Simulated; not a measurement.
# Li4Y4O8, revPBE: a self-consistent calculation at fixed positions

Program: an electronic-structure code (development build), plane waves with its own PAW datasets. The cell is a known structure type with other elements put in, at an estimated volume, with no exact symmetry. It was generated, and needn't be a real material.

## Input

Lengths are in Å, energies in eV and positions fractional. Keys for the starting density, mixing and convergence are left out.

```yaml
crystal:
  lattice:
    - [6.23496965, 0.12351207, -0.01075193]
    - [0.1248243, 5.95033955, -0.06082908]
    - [-3.05745159, -0.11389821, 5.80814246]
  atoms:
    - { symbol: Li, position: [0.255519, 0.627527, 0.001821] }
    - { symbol: Li, position: [0.746151, 0.13454, 0.493522] }
    - { symbol: Li, position: [0.74786, 0.375985, 0.99427] }
    - { symbol: Li, position: [0.246811, 0.880173, 0.500473] }
    - { symbol: "Y", position: [0.247458, 0.12856, 0.999384] }
    - { symbol: "Y", position: [0.747289, 0.626404, 0.506123] }
    - { symbol: "Y", position: [0.755817, 0.870324, 0.001934] }
    - { symbol: "Y", position: [0.251222, 0.371477, 0.500807] }
    - { symbol: O, position: [0.994478, 0.15403, 0.195052] }
    - { symbol: O, position: [0.004011, 0.651906, 0.298116] }
    - { symbol: O, position: [0.005396, 0.849387, 0.80492] }
    - { symbol: O, position: [0.009018, 0.345244, 0.707645] }
    - { symbol: O, position: [0.455044, 0.103243, 0.753404] }
    - { symbol: O, position: [0.561256, 0.597151, 0.757593] }
    - { symbol: O, position: [0.559996, 0.902053, 0.255046] }
    - { symbol: O, position: [0.44742, 0.405574, 0.248817] }
kpoints:
  mp_grid: { grid: [3, 3, 3], shift: [0.5, 0.0, 0.5] }
magnetization:
  spin_polarized: false
scf:
  occupations: { method: fermi_dirac }
  lower_state_search: "off"
hamiltonian:
  pseudopotentials: { kind: paw }
  xc: revpbe
basis:
  ecutwfc: 420
```

## Result

- Free energy: -20809.8539 eV per cell, -1300.6159 eV per atom (its zero depends on the PAW datasets)
- Energy extrapolated to zero smearing: -20809.8539 eV per cell
- Valence electrons: 104
- k-points at the start of the run: 14
- Spin: not polarised

Electrons near each atom are the smooth valence density's integral over a sphere (radii in Å: Li 1.40, Y 1.40, O 0.95). The spheres may overlap, only waves up to 11 Å⁻¹ are summed, and the values aren't ionic charges.

| Atom | Electrons |
|---|---|
| Li 1 | 3.03 |
| Li 2 | 2.98 |
| Li 3 | 3.10 |
| Li 4 | 2.93 |
| Y 5 | 9.05 |
| Y 6 | 9.00 |
| Y 7 | 9.06 |
| Y 8 | 9.01 |
| O 9 | 5.69 |
| O 10 | 5.68 |
| O 11 | 5.69 |
| O 12 | 5.69 |
| O 13 | 5.68 |
| O 14 | 5.69 |
| O 15 | 5.68 |
| O 16 | 5.69 |

Long-wave Fourier components of the smooth valence density, as the integral over the cell of the density times exp(-iG·r), in electrons:

| h k l | d, Å | Re | Im |
|---|---|---|---|
| 0 1 0 | 5.946 | -0.29 | -0.36 |
| 0 0 1 | 5.802 | 0.97 | 0.30 |
| 1 0 0 | 5.511 | 1.51 | 0.34 |
| 1 0 -1 | 5.468 | 0.87 | 0.15 |
| 0 1 -1 | 4.193 | 16.8 | 0.33 |
| 1 1 -1 | 4.119 | -2.09 | 0.38 |
| 0 1 1 | 4.113 | 17.4 | -0.19 |
| 1 1 0 | 4.097 | -17.5 | 0.40 |
| 1 -1 0 | 3.988 | 18.3 | -0.02 |
| 1 -1 -1 | 3.938 | -2.20 | -0.48 |
| 1 0 1 | 3.300 | 0.82 | 0.10 |
| 1 0 -2 | 3.273 | 2.64 | 0.18 |
| 2 0 -1 | 3.115 | -0.62 | 0.75 |
| 0 2 0 | 2.973 | -1.22 | -0.14 |

This state isn't known to be the ground state.
